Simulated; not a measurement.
# CaPb3, a composed functional: a self-consistent calculation at fixed positions

Program: an electronic-structure code (development build), plane waves with its own PAW datasets. The cell matches entry 5910096 of the Crystallography Open Database, at 1.024 times its volume per atom.

## Input

Lengths are in Å, energies in eV and positions fractional. Keys for the starting density, mixing and convergence are left out.

```yaml
crystal:
  lattice:
    - [4.930423, 0.0, 0.0]
    - [0.0, 4.930423, 0.0]
    - [0.0, 0.0, 4.930423]
  atoms:
    - { symbol: Ca, position: [0.0, 0.0, 0.0] }
    - { symbol: Pb, position: [0.0, 0.5, 0.5] }
    - { symbol: Pb, position: [0.5, 0.0, 0.5] }
    - { symbol: Pb, position: [0.5, 0.5, 0.0] }
kpoints:
  mp_grid: { grid: [2, 2, 2], shift: [0, 0, 0] }
magnetization:
  spin_polarized: false
scf:
  occupations: { method: cold, width: 0.0328 }
hamiltonian:
  pseudopotentials: { kind: paw }
  xc:
    exchange: pbe
    correlation: pbe
    exx: { coeff: 0.106, omega: 0.127 }
basis:
  ecutwfc: 420
```

## Result

The hybrid ran on the mesh above. Its free energy and density were then corrected to a 4×4×4 mesh, by adding the change that a PBE run showed between the two meshes.

- Free energy: -37542.1256 eV per cell, -9385.5314 eV per atom (its zero depends on the PAW datasets)
- Valence electrons: 52
- k-points at the start of the run: 4
- Spin: not polarised

Electrons near each atom are the smooth valence density's integral over a sphere (radii in Å: Ca 1.40, Pb 1.40). The spheres may overlap, only waves up to 11 Å⁻¹ are summed, and the values aren't ionic charges.

| Atom | Electrons |
|---|---|
| Ca 1 | 8.38 |
| Pb 2 | 12.01 |
| Pb 3 | 12.01 |
| Pb 4 | 12.01 |

Long-wave Fourier components of the smooth valence density, as its integral over the cell times exp(-iG·r), in electrons:

| h k l | d, Å | Re | Im |
|---|---|---|---|
| 0 0 1 | 4.930 | -3.18 | 0.00 |
| 0 1 0 | 4.930 | -3.18 | 0.00 |
| 1 0 0 | 4.930 | -3.18 | 0.00 |
| 0 1 1 | 3.486 | -2.43 | 0.00 |
| 0 1 -1 | 3.486 | -2.43 | 0.00 |
| 1 0 1 | 3.486 | -2.43 | 0.00 |
| 1 0 -1 | 3.486 | -2.43 | 0.00 |
| 1 1 0 | 3.486 | -2.43 | 0.00 |
| 1 -1 0 | 3.486 | -2.43 | 0.00 |
| 1 1 1 | 2.847 | 26.4 | 0.00 |
| 1 1 -1 | 2.847 | 26.4 | 0.00 |
| 1 -1 1 | 2.847 | 26.4 | 0.00 |
| 1 -1 -1 | 2.847 | 26.4 | 0.00 |
| 0 0 2 | 2.465 | 22.3 | 0.00 |

This state isn't known to be the ground state.
